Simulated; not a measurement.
# Si4Hf4Rh4, a composed functional: a self-consistent calculation at fixed positions

Program: an electronic-structure code (development build), plane waves with its own PAW datasets. The cell is a known structure type with other elements put in, at an estimated volume. It was generated, and needn't be a real material.

## Input

Lengths are in Å, energies in eV and positions fractional. Keys for the starting density, mixing and convergence are left out.

```yaml
crystal:
  lattice:
    - [6.42849, 0.0, 0.0]
    - [0.0, 3.811548, 0.0]
    - [0.0, 0.0, 7.36788]
  atoms:
    - { symbol: Si, position: [0.7573, 0.25, 0.6223] }
    - { symbol: Si, position: [0.7427, 0.75, 0.1223] }
    - { symbol: Si, position: [0.2573, 0.25, 0.8777] }
    - { symbol: Si, position: [0.2427, 0.75, 0.3777] }
    - { symbol: Hf, position: [0.0257, 0.25, 0.1779] }
    - { symbol: Hf, position: [0.4743, 0.75, 0.6779] }
    - { symbol: Hf, position: [0.5257, 0.25, 0.3221] }
    - { symbol: Hf, position: [0.9743, 0.75, 0.8221] }
    - { symbol: Rh, position: [0.1448, 0.25, 0.5631] }
    - { symbol: Rh, position: [0.3552, 0.75, 0.0631] }
    - { symbol: Rh, position: [0.6448, 0.25, 0.9369] }
    - { symbol: Rh, position: [0.8552, 0.75, 0.4369] }
kpoints:
  mp_grid: { grid: [3, 5, 3], shift: [0.0, 0.5, 0.0] }
magnetization:
  spin_polarized: false
scf:
  occupations: { method: fermi_dirac, width: 0.1028 }
  lower_state_search: "off"
hamiltonian:
  pseudopotentials: { kind: paw }
  xc: { exchange: rpbe, correlation: lyp }
basis:
  ecutwfc: 420
```

## Result

- Free energy: -91086.0146 eV per cell, -7590.5012 eV per atom (its zero depends on the PAW datasets)
- Energy extrapolated to zero smearing: -91085.8718 eV per cell
- Valence electrons: 188
- k-points at the start of the run: 12
- Spin: not polarised

Electrons near each atom are the smooth valence density's integral over a sphere (radii in Å: Si 1.40, Hf 1.40, Rh 1.40). The spheres may overlap, only waves up to 11 Å⁻¹ are summed, and the values aren't ionic charges.

| Atom | Electrons |
|---|---|
| Si 1 | 4.08 |
| Si 2 | 4.08 |
| Si 3 | 4.08 |
| Si 4 | 4.08 |
| Hf 5 | 24.15 |
| Hf 6 | 24.15 |
| Hf 7 | 24.15 |
| Hf 8 | 24.15 |
| Rh 9 | 16.66 |
| Rh 10 | 16.66 |
| Rh 11 | 16.66 |
| Rh 12 | 16.66 |

Long-wave Fourier components of the smooth valence density, as its integral over the cell times exp(-iG·r), in electrons:

| h k l | d, Å | Re | Im |
|---|---|---|---|
| 1 0 1 | 4.844 | 5.56 | 0.00 |
| 1 0 -1 | 4.844 | 5.56 | 0.00 |
| 0 0 2 | 3.684 | -13.2 | 0.00 |
| 0 1 1 | 3.385 | -44.9 | 0.00 |
| 0 1 -1 | 3.385 | 44.9 | 0.00 |
| 2 0 0 | 3.214 | 52.3 | 0.00 |
| 1 0 2 | 3.196 | -29.3 | 0.00 |
| 1 0 -2 | 3.196 | 29.3 | 0.00 |
| 1 1 1 | 2.995 | 23.1 | 0.00 |
| 1 1 -1 | 2.995 | 23.1 | 0.00 |
| 1 -1 1 | 2.995 | -23.1 | 0.00 |
| 1 -1 -1 | 2.995 | -23.1 | 0.00 |
| 2 0 1 | 2.946 | -3.99 | 0.00 |
| 2 0 -1 | 2.946 | 3.99 | 0.00 |

This state isn't known to be the ground state.
